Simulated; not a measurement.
# Cs3Se2O8H, a composed functional: a self-consistent calculation at fixed positions

Program: an electronic-structure code (development build), plane waves with its own PAW datasets. The cell matches entry 2100809 of the Crystallography Open Database, at 1.032 times its volume per atom.

## Input

Lengths are in Å, energies in eV and positions fractional. Keys for the starting density, mixing and convergence are left out.

```yaml
crystal:
  lattice:
    - [5.50329627, 3.22534364, 0.0]
    - [5.50329627, -3.22534364, 0.0]
    - [3.26042171, 0.0, -7.89082872]
  atoms:
    - { symbol: Cs, position: [0.0, 0.0, 0.0] }
    - { symbol: Cs, position: [0.19761, 0.19761, 0.39275] }
    - { symbol: Cs, position: [0.80239, 0.80239, 0.60725] }
    - { symbol: Se, position: [0.42686, 0.42686, 0.76527] }
    - { symbol: Se, position: [0.57314, 0.57314, 0.23473] }
    - { symbol: O, position: [0.6978, 0.27512, 0.30896] }
    - { symbol: O, position: [0.72488, 0.3022, 0.69104] }
    - { symbol: O, position: [0.3022, 0.72488, 0.69104] }
    - { symbol: O, position: [0.27512, 0.6978, 0.30896] }
    - { symbol: O, position: [0.3905, 0.3905, 0.9789] }
    - { symbol: O, position: [0.6095, 0.6095, 0.0211] }
    - { symbol: O, position: [0.28748, 0.28748, 0.7374] }
    - { symbol: O, position: [0.71252, 0.71252, 0.2626] }
    - { symbol: H, position: [0.5, 0.5, 0.0] }
kpoints:
  mp_grid: { grid: [4, 4, 3], shift: [0.5, 0.5, 0.0] }
magnetization:
  spin_polarized: false
scf:
  occupations: { method: fermi_dirac, width: 0.0707 }
  lower_state_search: "off"
hamiltonian:
  pseudopotentials: { kind: paw }
  xc: { exchange: r2scan, correlation: pbe }
basis:
  ecutwfc: 500
```

## Result

- Free energy: -32575.0122 eV per cell, -2326.7866 eV per atom (its zero depends on the PAW datasets)
- Energy extrapolated to zero smearing: -32575.0122 eV per cell
- Valence electrons: 108
- k-points at the start of the run: 16
- Spin: not polarised

Electrons near each atom are the smooth valence density's integral over a sphere (radii in Å: Cs 1.40, Se 1.40, O 0.95, H 0.66). The spheres may overlap, only waves up to 11 Å⁻¹ are summed, and the values aren't ionic charges.

| Atom | Electrons |
|---|---|
| Cs 1 | 6.69 |
| Cs 2 | 6.69 |
| Cs 3 | 6.69 |
| Se 4 | 18.09 |
| Se 5 | 18.09 |
| O 6 | 5.80 |
| O 7 | 5.80 |
| O 8 | 5.80 |
| O 9 | 5.80 |
| O 10 | 5.81 |
| O 11 | 5.81 |
| O 12 | 5.80 |
| O 13 | 5.80 |
| H 14 | 0.69 |

Long-wave Fourier components of the smooth valence density, as its integral over the cell times exp(-iG·r), in electrons:

| h k l | d, Å | Re | Im |
|---|---|---|---|
| 0 0 1 | 7.891 | 1.63 | 0.00 |
| 0 1 0 | 5.448 | -31.5 | 0.00 |
| 1 0 0 | 5.448 | -31.5 | 0.00 |
| 1 1 1 | 5.294 | -18.1 | 0.00 |
| 1 1 0 | 5.086 | 27.6 | 0.00 |
| 0 1 1 | 4.985 | 9.69 | 0.00 |
| 1 0 1 | 4.985 | 9.69 | 0.00 |
| 0 1 -1 | 4.107 | -22.1 | 0.00 |
| 1 0 -1 | 4.107 | -22.1 | 0.00 |
| 0 0 2 | 3.945 | -32.0 | 0.00 |
| 1 1 2 | 3.927 | -17.1 | 0.00 |
| 1 1 -1 | 3.682 | 31.2 | 0.00 |
| 0 1 2 | 3.560 | 32.5 | 0.00 |
| 1 0 2 | 3.560 | 32.5 | 0.00 |

This state isn't known to be the ground state.
